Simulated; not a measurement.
# GaHSiSr, B3LYP5: a self-consistent calculation at fixed positions

Program: an electronic-structure code (development build), plane waves with its own PAW datasets. The cell is a crystal's, with a point defect. It was generated, and needn't be a real material.

## Input

Lengths are in Å, energies in eV and positions fractional. Keys for the starting density, mixing and convergence are left out.

```yaml
crystal:
  lattice:
    - [4.190638, -0.000766, -0.003619]
    - [-2.095982, 3.628972, 0.001567]
    - [-0.004259, -0.000329, 4.929156]
  atoms:
    - { symbol: Ga, position: [0.976139, 0.967037, 0.99169] }
    - { symbol: H, position: [0.626325, 0.280483, 0.883638] }
    - { symbol: Si, position: [0.365036, 0.611742, 0.446143] }
    - { symbol: Sr, position: [0.626104, 0.329807, 0.576015] }
kpoints:
  mp_grid: { grid: [3, 3, 2], shift: [0, 0, 0] }
magnetization:
  spin_polarized: false
scf:
  occupations: { method: fermi_dirac }
hamiltonian:
  pseudopotentials: { kind: paw }
  xc: b3lyp5
basis:
  ecutwfc: 420
```

## Result

The hybrid ran on the mesh above. Its free energy and density were then corrected to a 5×5×4 mesh, by adding the change that a BLYP run showed between the two meshes.

- Free energy: -7986.4806 eV per cell, -1996.6201 eV per atom (its zero depends on the PAW datasets)
- Valence electrons: 28
- k-points at the start of the run: 10
- Spin: not polarised

Electrons near each atom are the smooth valence density's integral over a sphere (radii in Å: Ga 1.40, H 0.66, Si 1.40, Sr 1.40). The spheres may overlap, only waves up to 11 Å⁻¹ are summed, and the values aren't ionic charges.

| Atom | Electrons |
|---|---|
| Ga 1 | 11.65 |
| H 2 | 0.79 |
| Si 3 | 3.64 |
| Sr 4 | 8.89 |

Long-wave Fourier components of the smooth valence density, as the integral over the cell of the density times exp(-iG·r), in electrons:

| h k l | d, Å | Re | Im |
|---|---|---|---|
| 0 0 1 | 4.929 | 2.95 | 3.69 |
| 1 -1 0 | 3.630 | 7.93 | -4.89 |
| 0 1 0 | 3.629 | 5.49 | -2.73 |
| 1 0 0 | 3.628 | 4.06 | 4.92 |
| 1 -1 -1 | 2.925 | 6.90 | 2.27 |
| 1 0 -1 | 2.924 | 13.9 | 0.66 |
| 0 1 -1 | 2.922 | 8.89 | 4.53 |
| 0 1 1 | 2.922 | 13.6 | 3.85 |
| 1 -1 1 | 2.921 | 12.3 | 1.19 |
| 1 0 1 | 2.920 | 9.73 | -1.53 |
| 0 0 2 | 2.465 | 10.6 | -1.04 |
| 1 -2 0 | 2.095 | 10.2 | -1.72 |
| 2 -1 0 | 2.095 | 10.2 | 1.86 |
| 1 1 0 | 2.095 | 9.68 | 3.54 |

This state isn't known to be the ground state.
